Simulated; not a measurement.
# O10Sr2P4, a composed functional: a self-consistent calculation at fixed positions

Program: an electronic-structure code (development build), plane waves with its own PAW datasets. The cell is a slab in vacuum. It was generated, and needn't be a real material.

## Input

Lengths are in Å, energies in eV and positions fractional. Keys for the starting density, mixing and convergence are left out.

```yaml
crystal:
  lattice:
    - [7.689405, 0.0, 0.0]
    - [1.84089, -5.466168, 0.0]
    - [0.0, 0.0, 13.582677]
  atoms:
    - { symbol: O, position: [0.811035, 0.095275, 0.067637] }
    - { symbol: O, position: [0.437685, 0.624716, 0.198329] }
    - { symbol: Sr, position: [0.878824, 0.749221, 0.167647] }
    - { symbol: Sr, position: [0.352999, 0.939362, 0.084523] }
    - { symbol: P, position: [0.284692, 0.665862, 0.306258] }
    - { symbol: O, position: [0.568847, 0.067909, 0.201716] }
    - { symbol: O, position: [0.677159, 0.623085, 0.073299] }
    - { symbol: P, position: [0.620379, 0.345034, 0.138961] }
    - { symbol: O, position: [0.814924, 0.378695, 0.249449] }
    - { symbol: O, position: [0.458375, 0.319802, 0.016002] }
    - { symbol: O, position: [0.144959, 0.435363, 0.243681] }
    - { symbol: O, position: [0.089679, 0.267456, 0.022003] }
    - { symbol: O, position: [0.128721, 0.752111, 0.027076] }
    - { symbol: O, position: [0.112205, 0.961093, 0.24209] }
    - { symbol: P, position: [0.041125, 0.219036, 0.282177] }
    - { symbol: P, position: [0.563192, 0.016792, 0.331567] }
kpoints:
  mp_grid: { grid: [3, 4, 1], shift: [0.0, 0.5, 0.0] }
magnetization:
  spin_polarized: false
scf:
  occupations: { method: fermi_dirac }
  lower_state_search: "off"
hamiltonian:
  pseudopotentials: { kind: paw }
  xc: { exchange: { rpbe: 0.39, pbe: 0.61 }, correlation: lyp }
basis:
  ecutwfc: 420
```

## Result

- Free energy: -15798.8611 eV per cell, -987.4288 eV per atom (its zero depends on the PAW datasets)
- Energy extrapolated to zero smearing: -15798.5443 eV per cell
- Valence electrons: 100
- k-points at the start of the run: 6
- Spin: not polarised

Electrons near each atom are the smooth valence density's integral over a sphere (radii in Å: O 0.95, Sr 1.40, P 1.39). The spheres may overlap, only waves up to 11 Å⁻¹ are summed, and the values aren't ionic charges.

| Atom | Electrons |
|---|---|
| O 1 | 5.41 |
| O 2 | 5.65 |
| Sr 3 | 8.18 |
| Sr 4 | 8.12 |
| P 5 | 4.30 |
| O 6 | 5.66 |
| O 7 | 5.50 |
| P 8 | 4.76 |
| O 9 | 5.63 |
| O 10 | 5.27 |
| O 11 | 5.65 |
| O 12 | 5.18 |
| O 13 | 5.24 |
| O 14 | 5.91 |
| P 15 | 6.65 |
| P 16 | 4.34 |

Long-wave Fourier components of the smooth valence density, as its integral over the cell times exp(-iG·r), in electrons:

| h k l | d, Å | Re | Im |
|---|---|---|---|
| 0 0 1 | 13.583 | 43.8 | -65.9 |
| 1 0 0 | 7.287 | 0.05 | -2.33 |
| 0 0 2 | 6.791 | -11.8 | -31.5 |
| 1 0 1 | 6.421 | -0.67 | -0.65 |
| 1 0 -1 | 6.421 | -2.62 | 1.08 |
| 0 1 0 | 5.466 | 2.30 | -0.69 |
| 1 1 0 | 5.250 | 3.96 | -2.06 |
| 0 1 1 | 5.071 | 3.16 | -0.67 |
| 0 1 -1 | 5.071 | -0.43 | 1.53 |
| 1 0 2 | 4.968 | 3.44 | 1.66 |
| 1 0 -2 | 4.968 | -11.1 | -6.05 |
| 1 1 1 | 4.897 | 0.16 | -1.68 |
| 1 1 -1 | 4.897 | 5.91 | 1.93 |
| 0 0 3 | 4.528 | 5.01 | 1.18 |

This state isn't known to be the ground state.
